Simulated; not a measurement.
# CaAu5, a composed functional: a self-consistent calculation at fixed positions

Program: an electronic-structure code (development build), plane waves with its own PAW datasets. The cell is a crystal's, with a point defect. It was generated, and needn't be a real material.

## Input

Lengths are in Å, energies in eV and positions fractional. Keys for the starting density, mixing and convergence are left out.

```yaml
crystal:
  lattice:
    - [0.110156, 3.769053, 3.760592]
    - [3.946293, -0.0246, 3.895347]
    - [3.89012, 3.847635, 0.031573]
  atoms:
    - { symbol: Ca, position: [0.993621, 0.029893, 0.016816] }
    - { symbol: Au, position: [0.236933, 0.252966, 0.25253] }
    - { symbol: Au, position: [0.610296, 0.632357, 0.634402] }
    - { symbol: Au, position: [0.175902, 0.646698, 0.553332] }
    - { symbol: Au, position: [0.564278, 0.729362, 0.137128] }
    - { symbol: Au, position: [0.61931, 0.154265, 0.600407] }
kpoints:
  mp_grid: { grid: [4, 4, 4], shift: [0.0, 0.5, 0.0] }
magnetization:
  spin_polarized: false
scf:
  occupations: { method: gaussian, width: 0.0744 }
  lower_state_search: "off"
hamiltonian:
  pseudopotentials: { kind: paw }
  xc: { exchange: { b88: 0.88, slater: 0.12 }, correlation: pbe }
basis:
  ecutwfc: 420
```

## Result

- Free energy: -67514.2434 eV per cell, -11252.3739 eV per atom (its zero depends on the PAW datasets)
- Energy extrapolated to zero smearing: -67514.2417 eV per cell
- Valence electrons: 105
- k-points at the start of the run: 32
- Spin: not polarised

Electrons near each atom are the smooth valence density's integral over a sphere (radii in Å: Ca 1.40, Au 1.40). The spheres may overlap, only waves up to 11 Å⁻¹ are summed, and the values aren't ionic charges.

| Atom | Electrons |
|---|---|
| Ca 1 | 8.50 |
| Au 2 | 17.77 |
| Au 3 | 18.01 |
| Au 4 | 18.45 |
| Au 5 | 18.42 |
| Au 6 | 18.03 |

Long-wave Fourier components of the smooth valence density, as its integral over the cell times exp(-iG·r), in electrons:

| h k l | d, Å | Re | Im |
|---|---|---|---|
| 0 1 0 | 4.507 | -5.77 | 9.22 |
| 1 1 1 | 4.467 | -17.8 | -3.93 |
| 0 0 1 | 4.420 | -19.5 | -2.19 |
| 1 0 0 | 4.300 | -20.9 | -2.37 |
| 0 1 1 | 3.860 | 5.00 | -4.30 |
| 1 0 1 | 3.819 | -10.2 | -1.92 |
| 1 1 0 | 3.808 | -2.29 | -2.91 |
| 1 2 1 | 2.772 | 10.6 | -10.1 |
| 1 1 2 | 2.736 | 15.3 | 10.1 |
| 0 1 -1 | 2.735 | 16.4 | 3.18 |
| 1 -1 0 | 2.695 | 10.6 | 12.4 |
| 2 1 1 | 2.660 | 15.7 | 3.58 |
| 1 0 -1 | 2.654 | 19.0 | 4.71 |
| 1 2 2 | 2.355 | 5.07 | -29.4 |

This state isn't known to be the ground state.
